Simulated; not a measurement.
# Ge4Fe2, PBE: a self-consistent calculation at fixed positions

Program: an electronic-structure code (development build), plane waves with its own PAW datasets. The cell is a known structure type with other elements put in, then strained and with its atoms displaced. It was generated, and needn't be a real material.

## Input

Lengths are in Å, energies in eV and positions fractional. Keys for the starting density, mixing and convergence are left out.

```yaml
crystal:
  lattice:
    - [0.000675, 0.023821, 4.756705]
    - [2.925209, -2.928728, 2.364141]
    - [2.946037, 2.950231, -2.363312]
  atoms:
    - { symbol: Ge, position: [0.783336, 0.479084, 0.845862] }
    - { symbol: Ge, position: [0.238471, 0.134019, 0.501676] }
    - { symbol: Ge, position: [0.303856, 0.525001, 0.170575] }
    - { symbol: Ge, position: [0.869877, 0.748401, 0.469953] }
    - { symbol: Fe, position: [0.251665, 0.06835, 0.004675] }
    - { symbol: Fe, position: [0.74978, 0.017775, 0.030559] }
kpoints:
  mp_grid: { grid: [5, 4, 4], shift: [0.0, 0.0, 0.5] }
magnetization:
  spin_polarized: false
scf:
  occupations: { method: gaussian, width: 0.1149 }
  lower_state_search: "off"
hamiltonian:
  pseudopotentials: { kind: paw }
  xc: pbe
basis:
  ecutwfc: 420
```

## Result

- Free energy: -26138.2799 eV per cell, -4356.3800 eV per atom (its zero depends on the PAW datasets)
- Energy extrapolated to zero smearing: -26138.2592 eV per cell
- Valence electrons: 88
- k-points at the start of the run: 40
- Spin: not polarised

Electrons near each atom are the smooth valence density's integral over a sphere (radii in Å: Ge 1.40, Fe 1.40). The spheres may overlap, only waves up to 11 Å⁻¹ are summed, and the values aren't ionic charges.

| Atom | Electrons |
|---|---|
| Ge 1 | 13.59 |
| Ge 2 | 13.27 |
| Ge 3 | 13.42 |
| Ge 4 | 13.11 |
| Fe 5 | 16.77 |
| Fe 6 | 16.35 |

Long-wave Fourier components of the smooth valence density, as its integral over the cell times exp(-iG·r), in electrons:

| h k l | d, Å | Re | Im |
|---|---|---|---|
| 0 0 1 | 4.178 | 15.9 | -5.55 |
| 0 1 0 | 4.147 | 10.5 | -3.97 |
| 1 0 0 | 3.722 | 6.70 | -2.53 |
| 1 1 0 | 3.696 | -15.2 | -0.57 |
| 1 0 -1 | 3.695 | 5.36 | 0.25 |
| 1 1 -1 | 3.686 | -7.55 | 3.80 |
| 0 1 -1 | 2.951 | 1.48 | -6.36 |
| 0 1 1 | 2.936 | 9.14 | -10.2 |
| 2 1 -1 | 2.378 | 6.60 | -9.01 |
| 1 0 1 | 2.320 | -17.1 | 5.66 |
| 1 1 1 | 2.310 | 25.6 | -2.99 |
| 1 -1 0 | 2.310 | 13.9 | -9.44 |
| 1 1 -2 | 2.303 | -30.7 | 4.54 |
| 1 0 -2 | 2.301 | 19.8 | -7.88 |

This state isn't known to be the ground state.
